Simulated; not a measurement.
# La2Os4, a composed functional: a self-consistent calculation at fixed positions

Program: an electronic-structure code (development build), plane waves with its own PAW datasets. The cell is strained, with displaced atoms. It was generated, and needn't be a real material.

## Input

Lengths are in Å, energies in eV and positions fractional. Keys for the starting density, mixing and convergence are left out.

```yaml
crystal:
  lattice:
    - [-0.016686, 3.83523, 3.893504]
    - [4.045187, -0.060398, 3.937216]
    - [3.986845, 3.820601, -0.002057]
  atoms:
    - { symbol: La, position: [0.985543, 0.024463, 0.037818] }
    - { symbol: La, position: [0.280584, 0.242174, 0.242815] }
    - { symbol: Os, position: [0.581416, 0.672981, 0.57547] }
    - { symbol: Os, position: [0.107284, 0.660534, 0.558765] }
    - { symbol: Os, position: [0.672215, 0.540451, 0.149614] }
    - { symbol: Os, position: [0.625158, 0.097772, 0.643189] }
kpoints:
  mp_grid: { grid: [2, 2, 2], shift: [0, 0, 0] }
magnetization:
  spin_polarized: false
scf:
  occupations: { method: fermi_dirac, width: 0.0449 }
hamiltonian:
  pseudopotentials: { kind: paw }
  xc:
    exchange: pbe
    correlation: pbe
    exx: { coeff: 0.213, omega: 0.21 }
basis:
  ecutwfc: 420
```

## Result

The hybrid ran on the mesh above. Its free energy and density were then corrected to a 4×4×4 mesh, by adding the change that a PBE run showed between the two meshes.

- Free energy: -58048.4123 eV per cell, -9674.7354 eV per atom (its zero depends on the PAW datasets)
- Valence electrons: 86
- k-points at the start of the run: 8
- Spin: not polarised

Electrons near each atom are the smooth valence density's integral over a sphere (radii in Å: La 1.40, Os 1.40). The spheres may overlap, only waves up to 11 Å⁻¹ are summed, and the values aren't ionic charges.

| Atom | Electrons |
|---|---|
| La 1 | 8.47 |
| La 2 | 8.38 |
| Os 3 | 14.85 |
| Os 4 | 14.87 |
| Os 5 | 14.91 |
| Os 6 | 14.84 |

Long-wave Fourier components of the smooth valence density, as its integral over the cell times exp(-iG·r), in electrons:

| h k l | d, Å | Re | Im |
|---|---|---|---|
| 0 1 0 | 4.602 | -7.12 | 9.55 |
| 1 0 0 | 4.534 | -10.1 | 11.9 |
| 0 0 1 | 4.513 | -16.0 | 1.34 |
| 1 1 1 | 4.508 | -8.80 | -14.0 |
| 0 1 1 | 4.024 | -3.03 | -3.50 |
| 1 1 0 | 3.916 | 1.75 | 0.54 |
| 1 0 1 | 3.857 | 4.21 | -0.72 |
| 1 2 1 | 2.821 | 5.27 | 2.01 |
| 1 -1 0 | 2.811 | 3.19 | -2.99 |
| 1 0 -1 | 2.792 | 6.96 | 4.57 |
| 0 1 -1 | 2.764 | 5.70 | -17.0 |
| 1 1 2 | 2.759 | 5.55 | -1.01 |
| 2 1 1 | 2.732 | 8.03 | -10.6 |
| 0 2 1 | 2.433 | 17.7 | 8.42 |

This state isn't known to be the ground state.
